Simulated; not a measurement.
# Cu2Rh4Te8, LDA +U: a self-consistent calculation at fixed positions

Program: an electronic-structure code (development build), plane waves with its own PAW datasets. The cell is a known structure type with other elements put in, then strained and with its atoms displaced. It was generated, and needn't be a real material.

## Input

Lengths are in Å, energies in eV and positions fractional. Keys for the starting density, mixing and convergence are left out.

```yaml
crystal:
  lattice:
    - [0.053381, 5.409279, 5.411574]
    - [5.595778, -0.029437, 5.494391]
    - [5.626224, 5.522543, -0.059883]
  atoms:
    - { symbol: Cu, position: [0.008684, 0.987191, 0.009913] }
    - { symbol: Cu, position: [0.278996, 0.248202, 0.251979] }
    - { symbol: Rh, position: [0.626413, 0.631348, 0.60633] }
    - { symbol: Rh, position: [0.138997, 0.610501, 0.631242] }
    - { symbol: Rh, position: [0.612597, 0.638276, 0.133923] }
    - { symbol: Rh, position: [0.603594, 0.145968, 0.579716] }
    - { symbol: Te, position: [0.417745, 0.395496, 0.347557] }
    - { symbol: Te, position: [0.411173, 0.829694, 0.86823] }
    - { symbol: Te, position: [0.360941, 0.407008, 0.831657] }
    - { symbol: Te, position: [0.862789, 0.408934, 0.889895] }
    - { symbol: Te, position: [0.826329, 0.343597, 0.444467] }
    - { symbol: Te, position: [0.878464, 0.888155, 0.834476] }
    - { symbol: Te, position: [0.427244, 0.789068, 0.383525] }
    - { symbol: Te, position: [0.904206, 0.829172, 0.382262] }
kpoints:
  mp_grid: { grid: [3, 3, 3], shift: [0.0, 0.5, 0.0] }
magnetization:
  spin_polarized: false
scf:
  occupations: { method: fermi_dirac }
  lower_state_search: "off"
hamiltonian:
  pseudopotentials: { kind: paw }
  xc: lda
  hubbard:
    projectors: all-electron-ortho-atomic
    sites:
      - { species: Cu, l: d, u_eff: 3.88 }
      - { species: Rh, l: d, u_eff: 1.47 }
basis:
  ecutwfc: 420
```

## Result

- Free energy: -92839.7732 eV per cell, -6631.4124 eV per atom (its zero depends on the PAW datasets)
- Energy extrapolated to zero smearing: -92839.6730 eV per cell
- Valence electrons: 234
- k-points at the start of the run: 14
- Spin: not polarised

Electrons near each atom are the smooth valence density's integral over a sphere (radii in Å: Cu 1.40, Rh 1.40, Te 1.40). The spheres may overlap, only waves up to 11 Å⁻¹ are summed, and the values aren't ionic charges.

| Atom | Electrons |
|---|---|
| Cu 1 | 18.67 |
| Cu 2 | 18.40 |
| Rh 3 | 16.66 |
| Rh 4 | 16.66 |
| Rh 5 | 16.80 |
| Rh 6 | 16.60 |
| Te 7 | 14.45 |
| Te 8 | 14.20 |
| Te 9 | 14.27 |
| Te 10 | 14.15 |
| Te 11 | 14.24 |
| Te 12 | 14.08 |
| Te 13 | 14.53 |
| Te 14 | 14.18 |

Eigenvalues of the Hubbard occupation matrices (for one spin):

- Cu 1 3d: 0.98 0.98 0.98 0.99 0.99
- Cu 2 3d: 0.98 0.98 0.99 0.99 0.99
- Rh 3 4d: 0.69 0.70 0.94 0.95 0.95
- Rh 4 4d: 0.69 0.69 0.94 0.95 0.96
- Rh 5 4d: 0.70 0.71 0.94 0.94 0.96
- Rh 6 4d: 0.69 0.71 0.94 0.95 0.96

Long-wave Fourier components of the smooth valence density, as its integral over the cell times exp(-iG·r), in electrons:

| h k l | d, Å | Re | Im |
|---|---|---|---|
| 0 0 1 | 6.447 | -15.7 | 6.17 |
| 0 1 0 | 6.401 | -19.4 | 15.8 |
| 1 1 1 | 6.353 | -7.08 | -13.5 |
| 1 0 0 | 6.272 | -18.2 | 9.17 |
| 0 1 1 | 5.584 | 4.10 | 1.35 |
| 1 1 0 | 5.481 | 14.1 | 4.22 |
| 1 0 1 | 5.479 | 10.2 | 2.73 |
| 1 1 2 | 3.941 | 30.5 | -13.3 |
| 0 1 -1 | 3.927 | 33.0 | 6.70 |
| 1 2 1 | 3.920 | 34.5 | 5.76 |
| 1 0 -1 | 3.903 | 33.4 | -17.3 |
| 1 -1 0 | 3.881 | 36.2 | 2.99 |
| 2 1 1 | 3.825 | 31.5 | -1.99 |
| 0 1 2 | 3.374 | 21.8 | 15.7 |

This state isn't known to be the ground state.
